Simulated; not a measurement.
# YCl6LiCs2, a composed functional: a self-consistent calculation at fixed positions

Program: an electronic-structure code (development build), plane waves with its own PAW datasets. The cell is strained, with displaced atoms. It was generated, and needn't be a real material.

## Input

Lengths are in Å, energies in eV and positions fractional. Keys for the starting density, mixing and convergence are left out.

```yaml
crystal:
  lattice:
    - [-0.000271, 5.299675, 5.299941]
    - [5.299417, -6.0e-06, 5.299676]
    - [5.299434, 5.299428, -2.3e-05]
  atoms:
    - { symbol: "Y", position: [0.004002, 0.00989, 0.997764] }
    - { symbol: Cl, position: [0.738749, 0.257471, 0.245374] }
    - { symbol: Cl, position: [0.27335, 0.711759, 0.26094] }
    - { symbol: Cl, position: [0.242694, 0.7506, 0.750887] }
    - { symbol: Cl, position: [0.755865, 0.255177, 0.738726] }
    - { symbol: Cl, position: [0.228636, 0.244362, 0.758334] }
    - { symbol: Cl, position: [0.75031, 0.750233, 0.262541] }
    - { symbol: Li, position: [0.510074, 0.495731, 0.505191] }
    - { symbol: Cs, position: [0.224481, 0.247313, 0.268869] }
    - { symbol: Cs, position: [0.734695, 0.778128, 0.729362] }
kpoints:
  mp_grid: { grid: [3, 3, 3], shift: [0.0, 0.0, 0.0] }
magnetization:
  spin_polarized: false
scf:
  occupations: { method: fermi_dirac }
  lower_state_search: "off"
hamiltonian:
  pseudopotentials: { kind: paw }
  xc: { exchange: slater, correlation: lyp }
basis:
  ecutwfc: 420
```

## Result

- Free energy: -20957.7852 eV per cell, -2095.7785 eV per atom (its zero depends on the PAW datasets)
- Energy extrapolated to zero smearing: -20957.7852 eV per cell
- Valence electrons: 74
- k-points at the start of the run: 14
- Spin: not polarised

Electrons near each atom are the smooth valence density's integral over a sphere (radii in Å: Y 1.40, Cl 1.28, Li 1.40, Cs 1.40). The spheres may overlap, only waves up to 11 Å⁻¹ are summed, and the values aren't ionic charges.

| Atom | Electrons |
|---|---|
| Y 1 | 8.85 |
| Cl 2 | 6.16 |
| Cl 3 | 6.14 |
| Cl 4 | 6.15 |
| Cl 5 | 6.16 |
| Cl 6 | 6.21 |
| Cl 7 | 6.15 |
| Li 8 | 2.54 |
| Cs 9 | 6.63 |
| Cs 10 | 6.63 |

Long-wave Fourier components of the smooth valence density, as its integral over the cell times exp(-iG·r), in electrons:

| h k l | d, Å | Re | Im |
|---|---|---|---|
| 1 0 0 | 6.120 | 6.66 | 0.12 |
| 0 0 1 | 6.119 | 3.80 | 0.15 |
| 0 1 0 | 6.119 | 5.81 | -0.78 |
| 1 1 1 | 6.119 | 7.59 | -0.39 |
| 1 1 0 | 5.300 | 9.83 | -1.83 |
| 0 1 1 | 5.300 | 9.61 | 1.29 |
| 1 0 1 | 5.300 | 9.87 | -0.07 |
| 1 0 -1 | 3.748 | 7.77 | -1.76 |
| 2 1 1 | 3.748 | 7.85 | 1.53 |
| 1 -1 0 | 3.747 | 7.99 | 3.28 |
| 0 1 -1 | 3.747 | 7.86 | -3.15 |
| 1 2 1 | 3.747 | 7.70 | -0.66 |
| 1 1 2 | 3.747 | 7.75 | -1.14 |
| 2 1 0 | 3.196 | 1.58 | -0.84 |

This state isn't known to be the ground state.
